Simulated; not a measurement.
# S2CuPd, HSE06: a self-consistent calculation at fixed positions

Program: an electronic-structure code (development build), plane waves with its own PAW datasets. The cell is a known structure type with other elements put in, then strained and with its atoms displaced. It was generated, and needn't be a real material.

## Input

Lengths are in Å, energies in eV and positions fractional. Keys for the starting density, mixing and convergence are left out.

```yaml
crystal:
  lattice:
    - [1.870743, 3.2739, 0.049062]
    - [-1.665755, 3.15555, 0.065472]
    - [-0.097683, -2.024859, 6.218155]
  atoms:
    - { symbol: S, position: [0.723079, 0.72738, 0.202275] }
    - { symbol: S, position: [0.204351, 0.299955, 0.771718] }
    - { symbol: Cu, position: [0.885593, 0.861835, 0.556428], spin: 1.0 }
    - { symbol: Pd, position: [0.013236, 0.978489, 0.004498], spin: -1.0 }
kpoints:
  mp_grid: { grid: [4, 4, 2], shift: [0, 0, 0] }
magnetization:
  spin_polarized: true
scf:
  occupations: { method: fermi_dirac }
hamiltonian:
  pseudopotentials: { kind: paw }
  xc: hse06
basis:
  ecutwfc: 420
```

## Result

The hybrid ran on the mesh above. Its free energy and density were then corrected to a 6×6×3 mesh, by adding the change that a PBE run showed between the two meshes.

- Free energy: -15405.0330 eV per cell, -3851.2583 eV per atom (its zero depends on the PAW datasets)
- Valence electrons: 49
- k-points at the start of the run: 20
- Spin: collinear
- Total spin moment of the cell: about 0.6 μB

Electrons near each atom are the smooth valence density's integral over a sphere (radii in Å: S 1.32, Cu 1.40, Pd 1.40). The spheres may overlap, only waves up to 11 Å⁻¹ are summed, and the values aren't ionic charges. The spin moments are the program's own, from other spheres that don't overlap.

| Atom | Electrons | Spin moment, μB |
|---|---|---|
| S 1 | 5.37 | 0.10 |
| S 2 | 5.39 | 0.07 |
| Cu 3 | 18.57 | 0.03 |
| Pd 4 | 17.37 | 0.32 |

Long-wave Fourier components of the smooth valence density, as its integral over the cell times exp(-iG·r), in electrons:

| h k l | d, Å | Re | Im |
|---|---|---|---|
| 0 0 1 | 6.253 | 1.60 | 5.85 |
| 1 1 -1 | 3.143 | 17.1 | -12.9 |
| 1 0 0 | 3.142 | 23.5 | 8.88 |
| 0 0 2 | 3.127 | 18.3 | -11.1 |
| 1 1 0 | 3.070 | 6.27 | 14.6 |
| 1 0 -1 | 3.006 | -0.34 | -14.2 |
| 0 1 0 | 2.986 | 19.7 | 12.8 |
| 0 1 -1 | 2.845 | 1.51 | -10.8 |
| 1 0 1 | 2.644 | 1.18 | -4.88 |
| 1 1 -2 | 2.603 | 4.83 | 11.2 |
| 0 1 1 | 2.565 | 1.64 | -5.60 |
| 1 1 1 | 2.484 | 4.11 | -12.6 |
| 1 0 -2 | 2.417 | 9.84 | 12.6 |
| 0 1 -2 | 2.318 | 8.19 | 14.6 |

This state isn't known to be the ground state.
